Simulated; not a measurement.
# Dy2B4C4, PBE: a self-consistent calculation at fixed positions

Program: an electronic-structure code (development build), plane waves with its own PAW datasets. The cell is strained, with displaced atoms. It was generated, and needn't be a real material.

## Input

Lengths are in Å, energies in eV and positions fractional. Keys for the starting density, mixing and convergence are left out.

```yaml
crystal:
  lattice:
    - [5.378479, 0.106609, -0.037332]
    - [0.106609, 5.247973, -0.140131]
    - [-0.024851, -0.093283, 3.696137]
  atoms:
    - { symbol: Dy, position: [0.004359, 0.992113, 0.008204], spin: 5.0 }
    - { symbol: Dy, position: [0.494744, 0.500796, 0.980119], spin: 5.0 }
    - { symbol: B, position: [0.385319, 0.85121, 0.497194] }
    - { symbol: B, position: [0.129974, 0.358131, 0.495386] }
    - { symbol: B, position: [0.637678, 0.141237, 0.506291] }
    - { symbol: B, position: [0.857032, 0.64691, 0.4933] }
    - { symbol: C, position: [0.167298, 0.669589, 0.52972] }
    - { symbol: C, position: [0.335716, 0.163839, 0.493406] }
    - { symbol: C, position: [0.849019, 0.336814, 0.514402] }
    - { symbol: C, position: [0.661415, 0.822155, 0.495156] }
kpoints:
  mp_grid: { grid: [4, 4, 5], shift: [0.0, 0.0, 0.0] }
magnetization:
  spin_polarized: true
scf:
  occupations: { method: fermi_dirac }
hamiltonian:
  pseudopotentials: { kind: paw }
  xc: pbe
basis:
  ecutwfc: 420
```

## Result

- Free energy: -22841.6308 eV per cell, -2284.1631 eV per atom (its zero depends on the PAW datasets)
- Energy extrapolated to zero smearing: -22841.4876 eV per cell
- Valence electrons: 68
- k-points at the start of the run: 42
- Spin: collinear
- Total spin moment of the cell: about 9.3 μB

Electrons near each atom are the smooth valence density's integral over a sphere (radii in Å: Dy 1.40, B 1.15, C 1.06). The spheres may overlap, only waves up to 11 Å⁻¹ are summed, and the values aren't ionic charges. The spin moments are the program's own, from other spheres that don't overlap.

| Atom | Electrons | Spin moment, μB |
|---|---|---|
| Dy 1 | 17.90 | 4.60 |
| Dy 2 | 17.93 | 4.61 |
| B 3 | 3.91 | 0.00 |
| B 4 | 3.97 | 0.00 |
| B 5 | 3.62 | 0.00 |
| B 6 | 3.99 | 0.00 |
| C 7 | 4.22 | 0.00 |
| C 8 | 4.31 | 0.00 |
| C 9 | 4.32 | 0.00 |
| C 10 | 4.56 | 0.00 |

Long-wave Fourier components of the smooth valence density, as its integral over the cell times exp(-iG·r), in electrons:

| h k l | d, Å | Re | Im |
|---|---|---|---|
| 1 0 0 | 5.375 | -0.09 | -0.90 |
| 0 1 0 | 5.240 | -0.21 | 1.23 |
| 1 1 0 | 3.829 | 22.9 | 0.09 |
| 0 0 1 | 3.692 | 9.90 | 1.57 |
| 1 -1 0 | 3.680 | 22.9 | -0.10 |
| 0 1 -1 | 3.094 | 0.31 | 3.13 |
| 1 0 -1 | 3.061 | -0.05 | 1.01 |
| 1 0 1 | 3.026 | 0.33 | -2.73 |
| 0 1 1 | 2.947 | 0.04 | -2.10 |
| 1 1 -1 | 2.721 | 28.1 | -0.28 |
| 2 0 0 | 2.688 | 18.8 | 0.26 |
| 1 -1 1 | 2.643 | 26.3 | -0.64 |
| 0 2 0 | 2.620 | 17.0 | 0.91 |
| 1 1 1 | 2.598 | 26.3 | 2.37 |

This state isn't known to be the ground state. An open f shell has many self-consistent states, and a run often ends in a higher one.
